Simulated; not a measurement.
# Ag3Bi3S6, PBE with spin-orbit coupling: a self-consistent calculation at fixed positions

Program: an electronic-structure code (development build), plane waves with its own PAW datasets. The cell is strained, with displaced atoms. It was generated, and needn't be a real material.

## Input

Lengths are in Å, energies in eV and positions fractional. Keys for the starting density, mixing and convergence are left out.

```yaml
crystal:
  lattice:
    - [1.983991, 3.431577, 0.046254]
    - [-1.963189, 3.419567, 0.023685]
    - [0.105694, 0.189097, 18.630776]
  atoms:
    - { symbol: Ag, position: [0.004206, 0.009262, 0.996132] }
    - { symbol: Ag, position: [0.320612, 0.329411, 0.671678] }
    - { symbol: Ag, position: [0.668065, 0.670962, 0.32981] }
    - { symbol: Bi, position: [0.023753, 0.003379, 0.497055] }
    - { symbol: Bi, position: [0.344899, 0.328048, 0.16376] }
    - { symbol: Bi, position: [0.678285, 0.652027, 0.834438] }
    - { symbol: S, position: [0.00169, 0.008468, 0.25291] }
    - { symbol: S, position: [0.011834, 0.995109, 0.744123] }
    - { symbol: S, position: [0.339017, 0.338915, 0.931188] }
    - { symbol: S, position: [0.672417, 0.683019, 0.074135] }
    - { symbol: S, position: [0.336056, 0.344129, 0.404421] }
    - { symbol: S, position: [0.631963, 0.679799, 0.590432] }
kpoints:
  mp_grid: { grid: [5, 5, 1], shift: [0.0, 0.5, 0.0] }
magnetization:
  noncollinear: true
  spin_orbit: true
scf:
  occupations: { method: fermi_dirac }
hamiltonian:
  pseudopotentials: { kind: paw_fr }
  xc: pbe
basis:
  ecutwfc: 420
```

## Result

- Free energy: -65507.9931 eV per cell, -5458.9994 eV per atom (its zero depends on the PAW datasets)
- Energy extrapolated to zero smearing: -65507.9850 eV per cell
- Valence electrons: 138
- k-points at the start of the run: 13
- Spin: spinor wavefunctions, with every site's spin moment under 0.01 μB

Electrons near each atom are the smooth valence density's integral over a sphere (radii in Å: Ag 1.40, Bi 1.40, S 1.32). The spheres may overlap, only waves up to 11 Å⁻¹ are summed, and the values aren't ionic charges.

| Atom | Electrons |
|---|---|
| Ag 1 | 18.07 |
| Ag 2 | 18.00 |
| Ag 3 | 18.01 |
| Bi 4 | 12.70 |
| Bi 5 | 12.73 |
| Bi 6 | 12.70 |
| S 7 | 5.29 |
| S 8 | 5.30 |
| S 9 | 5.31 |
| S 10 | 5.29 |
| S 11 | 5.28 |
| S 12 | 5.25 |

Long-wave Fourier components of the smooth valence density, as the integral over the cell of the density times exp(-iG·r), in electrons:

| h k l | d, Å | Re | Im |
|---|---|---|---|
| 0 0 1 | 18.627 | 1.65 | 0.01 |
| 0 0 2 | 9.313 | -0.90 | 1.12 |
| 0 0 3 | 6.209 | 18.4 | -0.33 |
| 0 0 4 | 4.657 | 2.61 | 2.38 |
| 0 0 5 | 3.725 | -2.82 | 2.40 |
| 1 0 0 | 3.429 | 0.39 | -2.01 |
| 1 1 0 | 3.425 | -0.90 | -3.16 |
| 0 1 0 | 3.411 | 0.40 | -1.17 |
| 1 0 1 | 3.384 | 14.5 | 3.18 |
| 1 1 1 | 3.381 | 1.13 | 0.95 |
| 1 0 -1 | 3.360 | -1.42 | 0.10 |
| 1 1 -1 | 3.356 | 12.6 | 1.55 |
| 0 1 1 | 3.356 | 13.4 | -1.71 |
| 0 1 -1 | 3.355 | -1.33 | -0.60 |

This state isn't known to be the ground state.
